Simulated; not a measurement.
# Mn2C2O6, PBE +U: a self-consistent calculation at fixed positions

Program: an electronic-structure code (development build), plane waves with its own PAW datasets. The cell matches entry 2101387 of the Crystallography Open Database, at 0.966 times its volume per atom.

## Input

Lengths are in Å, energies in eV and positions fractional. Keys for the starting density, mixing and convergence are left out.

```yaml
crystal:
  lattice:
    - [2.3586974, 1.36179812, 5.15325718]
    - [-2.3586974, 1.36179812, 5.15325718]
    - [0.0, -2.72358636, 5.15325718]
  atoms:
    - { symbol: Mn, position: [0.0, 0.0, 0.0] }
    - { symbol: Mn, position: [0.5, 0.5, 0.5] }
    - { symbol: C, position: [0.25, 0.25, 0.25] }
    - { symbol: C, position: [0.75, 0.75, 0.75] }
    - { symbol: O, position: [0.5195, 0.9805, 0.25] }
    - { symbol: O, position: [0.25, 0.5195, 0.9805] }
    - { symbol: O, position: [0.9805, 0.25, 0.5195] }
    - { symbol: O, position: [0.4805, 0.0195, 0.75] }
    - { symbol: O, position: [0.75, 0.4805, 0.0195] }
    - { symbol: O, position: [0.0195, 0.75, 0.4805] }
  symmetry: { detect: false, time_reversal: true }
kpoints:
  mp_grid: { grid: [5, 5, 5], shift: [0.0, 0.0, 0.0] }
magnetization:
  spin_polarized: true
scf:
  occupations: { method: cold, width: 0.0122 }
  lower_state_search: "off"
hamiltonian:
  pseudopotentials: { kind: paw }
  xc: pbe
  hubbard:
    projectors: all-electron-ortho-atomic
    sites: [{ species: Mn, l: d, u_eff: 1.2 }]
basis:
  ecutwfc: 420
```

## Result

- Free energy: -11702.9866 eV per cell, -1170.2987 eV per atom (its zero depends on the PAW datasets)
- Energy extrapolated to zero smearing: -11702.9866 eV per cell
- Valence electrons: 74
- k-points at the start of the run: 63
- Spin: collinear
- Total spin moment of the cell: about 0.0 μB

Electrons near each atom are the smooth valence density's integral over a sphere (radii in Å: Mn 1.40, C 1.06, O 0.95). The spheres may overlap, only waves up to 11 Å⁻¹ are summed, and the values aren't ionic charges. The spin moments are the program's own, from other spheres that don't overlap.

| Atom | Electrons | Spin moment, μB |
|---|---|---|
| Mn 1 | 14.14 | -4.18 |
| Mn 2 | 14.14 | 4.18 |
| C 3 | 6.15 | 0.00 |
| C 4 | 6.15 | 0.00 |
| O 5 | 6.02 | 0.00 |
| O 6 | 6.02 | 0.00 |
| O 7 | 6.02 | 0.00 |
| O 8 | 6.02 | 0.00 |
| O 9 | 6.02 | 0.00 |
| O 10 | 6.02 | 0.00 |

Long-wave Fourier components of the smooth valence density, as its integral over the cell times exp(-iG·r), in electrons:

| h k l | d, Å | Re | Im |
|---|---|---|---|
| 1 1 0 | 3.612 | 10.4 | 0.00 |
| 1 0 1 | 3.612 | 10.4 | 0.00 |
| 0 1 1 | 3.612 | 10.4 | 0.00 |
| 1 2 1 | 2.808 | 30.0 | 0.00 |
| 2 1 1 | 2.808 | 30.0 | 0.00 |
| 1 1 2 | 2.808 | 30.0 | 0.00 |
| 2 2 2 | 2.577 | -8.72 | 0.00 |
| 0 1 -1 | 2.359 | 11.5 | 0.00 |
| 1 0 -1 | 2.359 | 11.5 | 0.00 |
| 1 -1 0 | 2.359 | 11.5 | 0.00 |
| 2 1 0 | 2.145 | 14.9 | 0.00 |
| 1 2 0 | 2.145 | -14.9 | 0.00 |
| 2 0 1 | 2.145 | -14.9 | 0.00 |
| 0 2 1 | 2.145 | 14.9 | 0.00 |

This state isn't known to be the ground state.
